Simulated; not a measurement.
# Bi2YIO4Br, PBE: a self-consistent calculation at fixed positions

Program: an electronic-structure code (development build), plane waves with its own PAW datasets. The cell is a crystal's, with a point defect. It was generated, and needn't be a real material.

## Input

Lengths are in Å, energies in eV and positions fractional. Keys for the starting density, mixing and convergence are left out.

```yaml
crystal:
  lattice:
    - [4.143605, 0.022176, 0.049843]
    - [0.022176, 4.146103, -0.030166]
    - [0.12215, -0.073928, 10.211842]
  atoms:
    - { symbol: Bi, position: [0.521842, 0.504283, 0.739981] }
    - { symbol: Bi, position: [0.500024, 0.484906, 0.272286] }
    - { symbol: "Y", position: [0.002631, 0.989779, 0.990538] }
    - { symbol: I, position: [0.985926, 0.995553, 0.50492] }
    - { symbol: O, position: [0.50805, 0.00053, 0.853826] }
    - { symbol: O, position: [0.97781, 0.513717, 0.865589] }
    - { symbol: O, position: [0.50581, 0.992523, 0.138285] }
    - { symbol: O, position: [0.019, 0.48478, 0.149414] }
    - { symbol: Br, position: [0.178702, 0.97417, 0.286589] }
kpoints:
  mp_grid: { grid: [4, 4, 2], shift: [0.0, 0.0, 0.0] }
magnetization:
  spin_polarized: true
scf:
  occupations: { method: methfessel_paxton, width: 0.0952 }
hamiltonian:
  pseudopotentials: { kind: paw }
  xc: pbe
total_charge: 1
basis:
  ecutwfc: 420
```

## Result

- Free energy: -41215.5154 eV per cell, -4579.5017 eV per atom (its zero depends on the PAW datasets)
- Energy extrapolated to zero smearing: -41215.5154 eV per cell
- Valence electrons: 88
- k-points at the start of the run: 20
- Spin: collinear, with every site's spin moment under 0.01 μB

Electrons near each atom are the smooth valence density's integral over a sphere (radii in Å: Bi 1.40, Y 1.40, I 1.40, O 0.95, Br 1.40). The spheres may overlap, only waves up to 11 Å⁻¹ are summed, and the values aren't ionic charges.

| Atom | Electrons |
|---|---|
| Bi 1 | 12.47 |
| Bi 2 | 12.78 |
| Y 3 | 8.61 |
| I 4 | 15.17 |
| O 5 | 5.55 |
| O 6 | 5.56 |
| O 7 | 5.60 |
| O 8 | 5.55 |
| Br 9 | 6.71 |

Long-wave Fourier components of the smooth valence density, as its integral over the cell times exp(-iG·r), in electrons:

| h k l | d, Å | Re | Im |
|---|---|---|---|
| 0 0 1 | 10.209 | 4.50 | -5.19 |
| 0 0 2 | 5.104 | -9.79 | 4.22 |
| 0 1 0 | 4.146 | 3.40 | 0.96 |
| 1 0 0 | 4.143 | 1.05 | -0.87 |
| 1 0 1 | 3.871 | -9.65 | -1.41 |
| 0 1 -1 | 3.861 | -3.27 | 2.79 |
| 0 1 1 | 3.821 | -5.51 | -2.36 |
| 1 0 -1 | 3.807 | 2.03 | 1.29 |
| 0 0 3 | 3.403 | -15.1 | 4.74 |
| 1 0 2 | 3.255 | 31.9 | 1.85 |
| 0 1 -2 | 3.241 | 30.6 | 0.84 |
| 0 1 2 | 3.195 | 29.0 | 0.77 |
| 1 0 -2 | 3.179 | 30.8 | 2.62 |
| 1 1 0 | 2.946 | 13.8 | -1.27 |

This state isn't known to be the ground state.
